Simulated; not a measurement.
# Ag4Ta4B8, PBE: a self-consistent calculation at fixed positions

Program: an electronic-structure code (development build), plane waves with its own PAW datasets. The cell is a known structure type with other elements put in, then strained and with its atoms displaced. It was generated, and needn't be a real material.

## Input

Lengths are in Å, energies in eV and positions fractional. Keys for the starting density, mixing and convergence are left out.

```yaml
crystal:
  lattice:
    - [6.200966, 0.021779, -0.15115]
    - [0.011191, 3.266853, 0.018717]
    - [-0.204445, 0.049271, 8.355128]
  atoms:
    - { symbol: Ag, position: [0.007653, 0.266814, 0.619867] }
    - { symbol: Ag, position: [0.506852, 0.75764, 0.123293] }
    - { symbol: Ag, position: [0.516732, 0.260113, 0.882303] }
    - { symbol: Ag, position: [0.982788, 0.733766, 0.379602] }
    - { symbol: Ta, position: [0.135711, 0.252977, 0.126503] }
    - { symbol: Ta, position: [0.380742, 0.752681, 0.629107] }
    - { symbol: Ta, position: [0.628677, 0.238786, 0.376332] }
    - { symbol: Ta, position: [0.860903, 0.748709, 0.859469] }
    - { symbol: B, position: [0.166873, 0.263143, 0.82828] }
    - { symbol: B, position: [0.322291, 0.772258, 0.342274] }
    - { symbol: B, position: [0.679918, 0.246466, 0.65743] }
    - { symbol: B, position: [0.821026, 0.725089, 0.163488] }
    - { symbol: B, position: [0.241525, 0.254859, 0.398842] }
    - { symbol: B, position: [0.262796, 0.770442, 0.910453] }
    - { symbol: B, position: [0.744118, 0.238503, 0.093406] }
    - { symbol: B, position: [0.760098, 0.750721, 0.595383] }
kpoints:
  mp_grid: { grid: [3, 6, 2], shift: [0.0, 0.5, 0.5] }
magnetization:
  spin_polarized: false
scf:
  occupations: { method: fermi_dirac }
  lower_state_search: "off"
hamiltonian:
  pseudopotentials: { kind: paw }
  xc: pbe
basis:
  ecutwfc: 420
```

## Result

- Free energy: -71334.3642 eV per cell, -4458.3978 eV per atom (its zero depends on the PAW datasets)
- Energy extrapolated to zero smearing: -71334.2941 eV per cell
- Valence electrons: 152
- k-points at the start of the run: 18
- Spin: not polarised

Electrons near each atom are the smooth valence density's integral over a sphere (radii in Å: Ag 1.40, Ta 1.40, B 1.15). The spheres may overlap, only waves up to 11 Å⁻¹ are summed, and the values aren't ionic charges.

| Atom | Electrons |
|---|---|
| Ag 1 | 19.08 |
| Ag 2 | 19.06 |
| Ag 3 | 18.96 |
| Ag 4 | 18.98 |
| Ta 5 | 11.30 |
| Ta 6 | 11.35 |
| Ta 7 | 11.41 |
| Ta 8 | 11.40 |
| B 9 | 3.30 |
| B 10 | 3.29 |
| B 11 | 3.40 |
| B 12 | 3.47 |
| B 13 | 3.26 |
| B 14 | 3.13 |
| B 15 | 3.29 |
| B 16 | 3.37 |

Long-wave Fourier components of the smooth valence density, as its integral over the cell times exp(-iG·r), in electrons:

| h k l | d, Å | Re | Im |
|---|---|---|---|
| 0 0 1 | 8.347 | -1.00 | 0.41 |
| 1 0 0 | 6.195 | -1.19 | 4.28 |
| 1 0 -1 | 5.095 | -26.3 | -0.19 |
| 1 0 1 | 4.862 | -26.7 | 0.63 |
| 0 0 2 | 4.174 | 0.66 | -0.31 |
| 1 0 -2 | 3.543 | 12.8 | -0.46 |
| 1 0 2 | 3.386 | -14.3 | -0.23 |
| 0 1 0 | 3.267 | -2.37 | 0.00 |
| 2 0 0 | 3.098 | 39.5 | -2.28 |
| 0 1 1 | 3.054 | 18.2 | -1.71 |
| 0 1 -1 | 3.030 | -15.8 | 0.67 |
| 2 0 -1 | 2.952 | 10.2 | -4.11 |
| 1 1 0 | 2.898 | -5.01 | -0.73 |
| 1 -1 0 | 2.881 | -1.25 | 0.50 |

This state isn't known to be the ground state.
